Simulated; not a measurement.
# K2Br2F8, a composed functional: a self-consistent calculation at fixed positions

Program: an electronic-structure code (development build), plane waves with its own PAW datasets. The cell is strained, with displaced atoms. It was generated, and needn't be a real material.

## Input

Lengths are in Å, energies in eV and positions fractional. Keys for the starting density, mixing and convergence are left out.

```yaml
crystal:
  lattice:
    - [-0.098804, 6.312955, 0.011404]
    - [6.29646, -0.098804, -0.012268]
    - [3.10986, 3.096821, -5.759667]
  atoms:
    - { symbol: K, position: [0.007861, 0.980207, 0.00726] }
    - { symbol: K, position: [0.495839, 0.486485, 0.00997] }
    - { symbol: Br, position: [0.771002, 0.270548, 0.495612] }
    - { symbol: Br, position: [0.240603, 0.77078, 0.477883] }
    - { symbol: F, position: [0.811775, 0.31417, 0.715261] }
    - { symbol: F, position: [0.303951, 0.488699, 0.696919] }
    - { symbol: F, position: [0.483422, 0.992411, 0.694958] }
    - { symbol: F, position: [0.985786, 0.81474, 0.705778] }
    - { symbol: F, position: [0.683082, 0.525549, 0.301608] }
    - { symbol: F, position: [0.183841, 0.697345, 0.319736] }
    - { symbol: F, position: [0.01232, 0.197967, 0.281637] }
    - { symbol: F, position: [0.509673, 0.019858, 0.30672] }
kpoints:
  mp_grid: { grid: [3, 3, 3], shift: [0.0, 0.5, 0.0] }
magnetization:
  spin_polarized: false
scf:
  occupations: { method: fermi_dirac }
  lower_state_search: "off"
hamiltonian:
  pseudopotentials: { kind: paw }
  xc: { exchange: r2scan, correlation: pbe }
basis:
  ecutwfc: 500
```

## Result

- Free energy: -15134.3837 eV per cell, -1261.1986 eV per atom (its zero depends on the PAW datasets)
- Energy extrapolated to zero smearing: -15134.2394 eV per cell
- Valence electrons: 88
- k-points at the start of the run: 14
- Spin: not polarised

Electrons near each atom are the smooth valence density's integral over a sphere (radii in Å: K 1.40, Br 1.40, F 0.96). The spheres may overlap, only waves up to 11 Å⁻¹ are summed, and the values aren't ionic charges.

| Atom | Electrons |
|---|---|
| K 1 | 7.80 |
| K 2 | 7.79 |
| Br 3 | 6.66 |
| Br 4 | 7.87 |
| F 5 | 6.73 |
| F 6 | 6.72 |
| F 7 | 6.71 |
| F 8 | 6.73 |
| F 9 | 6.71 |
| F 10 | 6.92 |
| F 11 | 6.71 |
| F 12 | 6.74 |

Long-wave Fourier components of the smooth valence density, as its integral over the cell times exp(-iG·r), in electrons:

| h k l | d, Å | Re | Im |
|---|---|---|---|
| 0 0 1 | 5.759 | -11.9 | -1.03 |
| 1 0 0 | 5.543 | 1.19 | -0.87 |
| 0 1 1 | 5.532 | 0.39 | -1.40 |
| 1 0 1 | 5.526 | 0.19 | 1.07 |
| 0 1 0 | 5.514 | 0.01 | 0.16 |
| 1 -1 0 | 4.528 | -8.91 | -2.90 |
| 1 1 1 | 4.388 | -9.02 | 0.40 |
| 1 -1 -1 | 3.569 | 22.9 | 0.95 |
| 1 -1 1 | 3.550 | 22.5 | -1.21 |
| 1 1 2 | 3.491 | 21.1 | 2.46 |
| 1 1 0 | 3.490 | 20.7 | -0.24 |
| 1 0 -1 | 3.285 | 0.69 | 0.55 |
| 0 1 2 | 3.283 | -2.45 | 1.31 |
| 1 0 2 | 3.275 | -0.60 | -1.33 |

This state isn't known to be the ground state.
